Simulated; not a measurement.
# NiO2H2, a composed functional: a self-consistent calculation at fixed positions

Program: an electronic-structure code (development build), plane waves with its own PAW datasets. The cell matches entry 1548811 of the Crystallography Open Database, at 1.025 times its volume per atom.

## Input

Lengths are in Å, energies in eV and positions fractional. Keys for the starting density, mixing and convergence are left out.

```yaml
crystal:
  lattice:
    - [3.152374, 0.0, 0.0]
    - [-1.576187, 2.730038, 0.0]
    - [0.0, 0.0, 4.643672]
  atoms:
    - { symbol: Ni, position: [0.0, 0.0, 0.0] }
    - { symbol: O, position: [0.3333, 0.6667, 0.2153] }
    - { symbol: O, position: [0.6667, 0.3333, 0.7847] }
    - { symbol: H, position: [0.3333, 0.6667, 0.4537] }
    - { symbol: H, position: [0.6667, 0.3333, 0.5463] }
kpoints:
  mp_grid: { grid: [4, 4, 3], shift: [0, 0, 0] }
magnetization:
  spin_polarized: false
scf:
  occupations: { method: fermi_dirac }
hamiltonian:
  pseudopotentials: { kind: paw }
  xc: { exchange: pbe, correlation: pbe, exx: { coeff: 0.415 } }
basis:
  ecutwfc: 420
```

## Result

The hybrid ran on the mesh above. Its free energy and density were then corrected to a 7×7×4 mesh, by adding the change that a PBE run showed between the two meshes.

- Free energy: -7001.6966 eV per cell, -1400.3393 eV per atom (its zero depends on the PAW datasets)
- Valence electrons: 32
- k-points at the start of the run: 17
- Spin: not polarised

Electrons near each atom are the smooth valence density's integral over a sphere (radii in Å: Ni 1.38, O 0.95, H 0.66). The spheres may overlap, only waves up to 11 Å⁻¹ are summed, and the values aren't ionic charges.

| Atom | Electrons |
|---|---|
| Ni 1 | 17.59 |
| O 2 | 5.79 |
| O 3 | 5.79 |
| H 4 | 0.76 |
| H 5 | 0.76 |

Long-wave Fourier components of the smooth valence density, as its integral over the cell times exp(-iG·r), in electrons:

| h k l | d, Å | Re | Im |
|---|---|---|---|
| 0 0 1 | 4.644 | 16.6 | 0.00 |
| 0 1 0 | 2.730 | 8.22 | 0.00 |
| 1 0 0 | 2.730 | 8.22 | 0.00 |
| 1 -1 0 | 2.730 | 8.27 | 0.00 |
| 0 1 1 | 2.353 | 17.8 | 0.00 |
| 0 1 -1 | 2.353 | 5.00 | 0.00 |
| 1 0 1 | 2.353 | 5.00 | 0.00 |
| 1 0 -1 | 2.353 | 17.8 | 0.00 |
| 1 -1 1 | 2.353 | 18.0 | 0.00 |
| 1 -1 -1 | 2.353 | 4.90 | 0.00 |
| 0 0 2 | 2.322 | 5.59 | 0.00 |
| 0 1 2 | 1.769 | 12.9 | 0.00 |
| 0 1 -2 | 1.769 | 10.1 | 0.00 |
| 1 0 2 | 1.769 | 10.1 | 0.00 |

A later search on this cell and these settings reached a state 200 meV per atom lower, so the state above isn't the ground state.
